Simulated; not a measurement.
# NCe, PBE: a self-consistent calculation at fixed positions

Program: an electronic-structure code (development build), plane waves with its own PAW datasets. The cell is a known structure type with other elements put in, then strained and with its atoms displaced. It was generated, and needn't be a real material.

## Input

Lengths are in Å, energies in eV and positions fractional. Keys for the starting density, mixing and convergence are left out.

```yaml
crystal:
  lattice:
    - [0.015324, 2.594271, 2.605467]
    - [2.594838, -0.002578, 2.623369]
    - [2.580077, 2.597411, 0.012184]
  atoms:
    - { symbol: "N", position: [0.491761, 0.517248, 0.504057] }
    - { symbol: Ce, position: [0.008377, 0.987129, 0.013959] }
kpoints:
  mp_grid: { grid: [6, 6, 6], shift: [0.0, 0.0, 0.0] }
magnetization:
  spin_polarized: false
scf:
  occupations: { method: fermi_dirac }
  lower_state_search: "off"
hamiltonian:
  pseudopotentials: { kind: paw }
  xc: pbe
basis:
  ecutwfc: 420
```

## Result

- Free energy: -6962.4862 eV per cell, -3481.2431 eV per atom (its zero depends on the PAW datasets)
- Energy extrapolated to zero smearing: -6962.4242 eV per cell
- Valence electrons: 17
- k-points at the start of the run: 112
- Spin: not polarised

Electrons near each atom are the smooth valence density's integral over a sphere (radii in Å: N 1.02, Ce 1.40). The spheres may overlap, only waves up to 11 Å⁻¹ are summed, and the values aren't ionic charges.

| Atom | Electrons |
|---|---|
| N 1 | 4.72 |
| Ce 2 | 9.35 |

Long-wave Fourier components of the smooth valence density, as its integral over the cell times exp(-iG·r), in electrons:

| h k l | d, Å | Re | Im |
|---|---|---|---|
| 0 1 0 | 3.010 | 1.11 | 0.75 |
| 1 1 1 | 3.006 | 1.10 | 0.01 |
| 0 0 1 | 2.987 | 1.05 | -0.31 |
| 1 0 0 | 2.982 | 1.06 | -0.42 |
| 1 1 0 | 2.608 | 6.50 | -0.08 |
| 1 0 1 | 2.597 | 6.42 | -0.39 |
| 0 1 1 | 2.580 | 6.35 | -0.43 |
| 1 2 1 | 1.845 | 2.60 | -0.30 |
| 0 1 -1 | 1.842 | 2.60 | 0.01 |
| 2 1 1 | 1.838 | 2.59 | -0.15 |
| 1 1 2 | 1.831 | 2.53 | -0.31 |
| 1 -1 0 | 1.830 | 2.52 | 0.15 |
| 1 0 -1 | 1.824 | 2.51 | 0.16 |
| 1 2 0 | 1.577 | -1.06 | 0.19 |

This state isn't known to be the ground state.
